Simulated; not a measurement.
# O2K, a composed functional: a self-consistent calculation at fixed positions

Program: an electronic-structure code (development build), plane waves with its own PAW datasets. The cell matches entry 2310803 of the Crystallography Open Database, at 0.990 times its volume per atom.

## Input

Lengths are in Å, energies in eV and positions fractional. Keys for the starting density, mixing and convergence are left out.

```yaml
crystal:
  lattice:
    - [0.0, 2.84229155, 3.33809802]
    - [2.84229155, 0.0, 3.33809802]
    - [2.84229155, 2.84229155, 0.0]
  atoms:
    - { symbol: O, position: [0.0955, 0.0955, 0.9045] }
    - { symbol: O, position: [0.9045, 0.9045, 0.0955] }
    - { symbol: K, position: [0.5, 0.5, 0.5] }
kpoints:
  mp_grid: { grid: [5, 5, 5], shift: [0.0, 0.0, 0.0] }
magnetization:
  spin_polarized: false
scf:
  occupations: { method: fermi_dirac }
  lower_state_search: "off"
hamiltonian:
  pseudopotentials: { kind: paw }
  xc: { exchange: b88, correlation: lyp }
basis:
  ecutwfc: 420
```

## Result

- Free energy: -2679.7391 eV per cell, -893.2464 eV per atom (its zero depends on the PAW datasets)
- Energy extrapolated to zero smearing: -2679.6652 eV per cell
- Valence electrons: 21
- k-points at the start of the run: 18
- Spin: not polarised

Electrons near each atom are the smooth valence density's integral over a sphere (radii in Å: O 0.95, K 1.40). The spheres may overlap, only waves up to 11 Å⁻¹ are summed, and the values aren't ionic charges.

| Atom | Electrons |
|---|---|
| O 1 | 5.88 |
| O 2 | 5.88 |
| K 3 | 7.84 |

Long-wave Fourier components of the smooth valence density, as its integral over the cell times exp(-iG·r), in electrons:

| h k l | d, Å | Re | Im |
|---|---|---|---|
| 0 0 1 | 3.444 | 2.08 | 0.00 |
| 0 1 0 | 3.444 | 2.08 | 0.00 |
| 1 0 0 | 3.444 | 2.08 | 0.00 |
| 1 1 1 | 3.444 | 2.08 | 0.00 |
| 1 1 0 | 3.338 | 8.61 | 0.00 |
| 0 1 1 | 2.842 | 13.2 | 0.00 |
| 1 0 1 | 2.842 | 13.2 | 0.00 |
| 0 1 -1 | 2.164 | 5.61 | 0.00 |
| 1 0 -1 | 2.164 | 5.61 | 0.00 |
| 1 2 1 | 2.164 | 5.61 | 0.00 |
| 2 1 1 | 2.164 | 5.61 | 0.00 |
| 1 1 2 | 2.010 | 8.72 | 0.00 |
| 1 -1 0 | 2.010 | 8.72 | 0.00 |
| 1 1 -1 | 1.947 | -4.42 | 0.00 |

This state isn't known to be the ground state.
